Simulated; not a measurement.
# Am2Br2O2, LDA with spin-orbit coupling: a self-consistent calculation at fixed positions

Program: an electronic-structure code (development build), plane waves with its own PAW datasets. The cell matches entry 1530991 of the Crystallography Open Database, at 1.000 times its volume per atom.

## Input

Lengths are in Å, energies in eV and positions fractional. Keys for the starting density, mixing and convergence are left out.

```yaml
crystal:
  lattice:
    - [3.981974, 0.0, 0.0]
    - [0.0, 3.981974, 0.0]
    - [0.0, 0.0, 7.64395]
  atoms:
    - { symbol: Am, position: [0.0, 0.5, 0.1789], spin: 6, spin_axis: [0.0, 0.0, 1.0] }
    - { symbol: Am, position: [0.5, 0.0, 0.8211], spin: 6, spin_axis: [0.0, 0.0, 1.0] }
    - { symbol: Br, position: [0.0, 0.5, 0.6183] }
    - { symbol: Br, position: [0.5, 0.0, 0.3817] }
    - { symbol: O, position: [0.0, 0.0, 0.0] }
    - { symbol: O, position: [0.5, 0.5, 0.0] }
kpoints:
  mp_grid: { grid: [5, 5, 3], shift: [0.5, 0.5, 0.0] }
magnetization:
  noncollinear: true
  spin_orbit: true
scf:
  occupations: { method: fermi_dirac, width: 0.044 }
hamiltonian:
  pseudopotentials: { kind: paw_fr }
  xc: lda
basis:
  ecutwfc: 420
```

## Result

- Free energy: -37131.6849 eV per cell, -6188.6142 eV per atom (its zero depends on the PAW datasets)
- Energy extrapolated to zero smearing: -37131.6514 eV per cell
- Valence electrons: 60
- k-points at the start of the run: 12
- Spin: spinor wavefunctions
- Total spin moment of the cell: about (0.0, 0.0, 11.2) μB

Electrons near each atom are the smooth valence density's integral over a sphere (radii in Å: Am 1.40, Br 1.40, O 0.95). The spheres may overlap, only waves up to 11 Å⁻¹ are summed, and the values aren't ionic charges. The spin moments are the program's own, under a smooth weight round each atom that overlaps its neighbours', so an atom can show some of a neighbour's spin and they needn't add up to the total.

| Atom | Electrons | Spin moment (x, y, z), μB |
|---|---|---|
| Am 1 | 14.23 | 0.00, 0.00, 4.89 |
| Am 2 | 14.23 | 0.00, 0.00, 4.89 |
| Br 3 | 6.10 | 0.00, 0.00, 0.00 |
| Br 4 | 6.10 | 0.00, 0.00, 0.00 |
| O 5 | 5.62 | 0.00, 0.00, 0.11 |
| O 6 | 5.62 | 0.00, 0.00, 0.11 |

Long-wave Fourier components of the smooth valence density, as the integral over the cell of the density times exp(-iG·r), in electrons:

| h k l | d, Å | Re | Im |
|---|---|---|---|
| 0 0 1 | 7.644 | 15.5 | 0.00 |
| 0 0 2 | 3.822 | -2.57 | 0.00 |
| 0 1 1 | 3.531 | 0.00 | 13.1 |
| 0 1 -1 | 3.531 | 0.00 | -13.1 |
| 1 0 1 | 3.531 | 0.00 | -13.1 |
| 1 0 -1 | 3.531 | 0.00 | 13.1 |
| 1 1 0 | 2.816 | -12.4 | 0.00 |
| 1 -1 0 | 2.816 | -12.4 | 0.00 |
| 0 1 2 | 2.757 | 0.00 | 16.9 |
| 0 1 -2 | 2.757 | 0.00 | -16.9 |
| 1 0 2 | 2.757 | 0.00 | -16.9 |
| 1 0 -2 | 2.757 | 0.00 | 16.9 |
| 1 1 1 | 2.642 | 5.03 | 0.00 |
| 1 1 -1 | 2.642 | 5.03 | 0.00 |

This state isn't known to be the ground state. An open f shell has many self-consistent states, and a run often ends in a higher one.
